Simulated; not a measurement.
# Ba2Ag2Bi2, PBE: a self-consistent calculation at fixed positions

Program: an electronic-structure code (development build), plane waves with its own PAW datasets. The cell is a slab in vacuum. It was generated, and needn't be a real material.

## Input

Lengths are in Å, energies in eV and positions fractional. Keys for the starting density, mixing and convergence are left out.

```yaml
crystal:
  lattice:
    - [9.310612, 0.0, 0.0]
    - [0.518311, 4.974774, 0.0]
    - [0.0, 0.0, 15.687085]
  atoms:
    - { symbol: Ba, position: [0.0023, 0.720506, 0.099961] }
    - { symbol: Ba, position: [0.520532, 0.730082, 0.137906] }
    - { symbol: Ag, position: [0.248514, 0.301158, 0.041834] }
    - { symbol: Ag, position: [0.746196, 0.291263, 0.216812] }
    - { symbol: Bi, position: [0.742929, 0.319129, 0.035697] }
    - { symbol: Bi, position: [0.229423, 0.261626, 0.219364] }
kpoints:
  mp_grid: { grid: [2, 4, 1], shift: [0.0, 0.5, 0.0] }
magnetization:
  spin_polarized: false
scf:
  occupations: { method: fermi_dirac }
  lower_state_search: "off"
hamiltonian:
  pseudopotentials: { kind: paw }
  xc: pbe
basis:
  ecutwfc: 420
```

## Result

- Free energy: -51872.5934 eV per cell, -8645.4322 eV per atom (its zero depends on the PAW datasets)
- Energy extrapolated to zero smearing: -51872.5188 eV per cell
- Valence electrons: 88
- k-points at the start of the run: 4
- Spin: not polarised

Electrons near each atom are the smooth valence density's integral over a sphere (radii in Å: Ba 1.40, Ag 1.40, Bi 1.40). The spheres may overlap, only waves up to 11 Å⁻¹ are summed, and the values aren't ionic charges.

| Atom | Electrons |
|---|---|
| Ba 1 | 7.35 |
| Ba 2 | 7.35 |
| Ag 3 | 17.97 |
| Ag 4 | 17.95 |
| Bi 5 | 12.89 |
| Bi 6 | 12.81 |

Long-wave Fourier components of the smooth valence density, as its integral over the cell times exp(-iG·r), in electrons:

| h k l | d, Å | Re | Im |
|---|---|---|---|
| 0 0 1 | 15.687 | 52.8 | -53.6 |
| 1 0 0 | 9.261 | 0.98 | 1.10 |
| 1 0 1 | 7.975 | 4.39 | -2.00 |
| 1 0 -1 | 7.975 | -2.05 | -2.27 |
| 0 0 2 | 7.843 | 0.00 | -43.1 |
| 1 0 2 | 5.985 | 1.81 | -7.36 |
| 1 0 -2 | 5.985 | 1.92 | -7.15 |
| 0 0 3 | 5.229 | -3.14 | -5.74 |
| 0 1 0 | 4.975 | -17.0 | -40.8 |
| 0 1 1 | 4.742 | -36.3 | -12.9 |
| 0 1 -1 | 4.742 | 12.4 | -29.9 |
| 2 0 0 | 4.630 | -41.8 | -6.60 |
| 1 1 0 | 4.585 | -1.47 | -3.79 |
| 1 0 3 | 4.553 | -4.90 | -7.58 |

This state isn't known to be the ground state.
